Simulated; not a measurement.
# N2Ti2I2, PBE with spin-orbit coupling: a self-consistent calculation at fixed positions

Program: an electronic-structure code (development build), plane waves with its own PAW datasets. The cell is strained, with displaced atoms. It was generated, and needn't be a real material.

## Input

Lengths are in Å, energies in eV and positions fractional. Keys for the starting density, mixing and convergence are left out.

```yaml
crystal:
  lattice:
    - [3.956235, 0.153197, -0.004514]
    - [0.136637, 3.339732, -0.004355]
    - [-0.010258, -0.011096, 8.823108]
  atoms:
    - { symbol: "N", position: [0.986108, 0.992098, 0.976144] }
    - { symbol: "N", position: [0.510583, 0.493547, 0.03111] }
    - { symbol: Ti, position: [0.000709, 0.511682, 0.076179], spin: 1, spin_axis: [-0.00116, -0.00126, 1.0] }
    - { symbol: Ti, position: [0.499587, 0.001811, 0.921632], spin: 1, spin_axis: [-0.00116, -0.00126, 1.0] }
    - { symbol: I, position: [0.010393, 0.007868, 0.312804] }
    - { symbol: I, position: [0.500772, 0.511418, 0.682363] }
kpoints:
  mp_grid: { grid: [5, 5, 2], shift: [0.5, 0.5, 0.5] }
magnetization:
  noncollinear: true
  spin_orbit: true
scf:
  occupations: { method: fermi_dirac }
hamiltonian:
  pseudopotentials: { kind: paw_fr }
  xc: pbe
basis:
  ecutwfc: 420
```

## Result

- Free energy: -20805.3103 eV per cell, -3467.5517 eV per atom (its zero depends on the PAW datasets)
- Energy extrapolated to zero smearing: -20805.3091 eV per cell
- Valence electrons: 68
- k-points at the start of the run: 50
- Spin: spinor wavefunctions, with every site's spin moment under 0.01 μB

Electrons near each atom are the smooth valence density's integral over a sphere (radii in Å: N 1.02, Ti 1.40, I 1.40). The spheres may overlap, only waves up to 11 Å⁻¹ are summed, and the values aren't ionic charges.

| Atom | Electrons |
|---|---|
| N 1 | 5.12 |
| N 2 | 5.08 |
| Ti 3 | 12.02 |
| Ti 4 | 11.83 |
| I 5 | 15.22 |
| I 6 | 15.21 |

Long-wave Fourier components of the smooth valence density, as its integral over the cell times exp(-iG·r), in electrons:

| h k l | d, Å | Re | Im |
|---|---|---|---|
| 0 0 1 | 8.823 | 16.5 | -0.29 |
| 0 0 2 | 4.412 | 0.45 | -0.77 |
| 1 0 0 | 3.947 | -0.02 | -0.16 |
| 1 0 -1 | 3.606 | 1.18 | 28.5 |
| 1 0 1 | 3.600 | -0.35 | -26.8 |
| 0 1 0 | 3.332 | 0.03 | 0.79 |
| 0 1 -1 | 3.120 | 1.20 | 11.4 |
| 0 1 1 | 3.115 | -0.66 | -10.7 |
| 1 0 -2 | 2.945 | -0.63 | -4.04 |
| 0 0 3 | 2.941 | 26.3 | 0.47 |
| 1 0 2 | 2.938 | 0.32 | 5.82 |
| 0 1 -2 | 2.662 | -1.60 | -25.9 |
| 0 1 2 | 2.656 | 0.70 | 26.2 |
| 1 1 0 | 2.652 | 11.2 | -0.80 |

This state isn't known to be the ground state.
